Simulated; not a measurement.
# Rh4Tm2, r2SCAN: a self-consistent calculation at fixed positions

Program: an electronic-structure code (development build), plane waves with its own PAW datasets. The cell matches entry 1523512 of the Crystallography Open Database, at 0.967 times its volume per atom.

## Input

Lengths are in Å, energies in eV and positions fractional. Keys for the starting density, mixing and convergence are left out.

```yaml
crystal:
  lattice:
    - [0.0, 3.66692054, 3.66692054]
    - [3.66692054, 0.0, 3.66692054]
    - [3.66692054, 3.66692054, 0.0]
  atoms:
    - { symbol: Rh, position: [0.625, 0.625, 0.625] }
    - { symbol: Rh, position: [0.125, 0.625, 0.625] }
    - { symbol: Rh, position: [0.625, 0.625, 0.125] }
    - { symbol: Rh, position: [0.625, 0.125, 0.625] }
    - { symbol: Tm, position: [0.0, 0.0, 0.0] }
    - { symbol: Tm, position: [0.25, 0.25, 0.25] }
kpoints:
  mp_grid: { grid: [4, 4, 4], shift: [0.0, 0.0, 0.0] }
magnetization:
  spin_polarized: false
scf:
  occupations: { method: cold, width: 0.0741 }
hamiltonian:
  pseudopotentials: { kind: paw }
  xc: r2scan
basis:
  ecutwfc: 500
```

## Result

- Free energy: -51508.2674 eV per cell, -8584.7112 eV per atom (its zero depends on the PAW datasets)
- Energy extrapolated to zero smearing: -51508.2750 eV per cell
- Valence electrons: 114
- k-points at the start of the run: 36 (the crystal's symmetry wasn't imposed)
- Spin: not polarised

Electrons near each atom are the smooth valence density's integral over a sphere (radii in Å: Rh 1.40, Tm 1.40). The spheres may overlap, only waves up to 11 Å⁻¹ are summed, and the values aren't ionic charges.

| Atom | Electrons |
|---|---|
| Rh 1 | 16.58 |
| Rh 2 | 16.58 |
| Rh 3 | 16.58 |
| Rh 4 | 16.58 |
| Tm 5 | 21.02 |
| Tm 6 | 21.02 |

Long-wave Fourier components of the smooth valence density, as its integral over the cell times exp(-iG·r), in electrons:

| h k l | d, Å | Re | Im |
|---|---|---|---|
| 0 1 0 | 4.234 | -0.34 | 0.34 |
| 1 0 0 | 4.234 | -0.34 | 0.34 |
| 0 0 1 | 4.234 | -0.34 | 0.34 |
| 1 1 1 | 4.234 | -0.34 | -0.34 |
| 1 -1 0 | 2.593 | 28.6 | 0.00 |
| 0 1 -1 | 2.593 | 28.6 | 0.00 |
| 1 0 -1 | 2.593 | 28.6 | 0.00 |
| 1 2 1 | 2.593 | 28.6 | 0.00 |
| 2 1 1 | 2.593 | 28.6 | 0.00 |
| 1 1 2 | 2.593 | 28.6 | 0.00 |
| 1 2 0 | 2.211 | 23.7 | 23.7 |
| 2 1 0 | 2.211 | 23.7 | 23.7 |
| 2 2 1 | 2.211 | 23.7 | -23.7 |
| 0 2 1 | 2.211 | 23.7 | 23.7 |

This state isn't known to be the ground state.
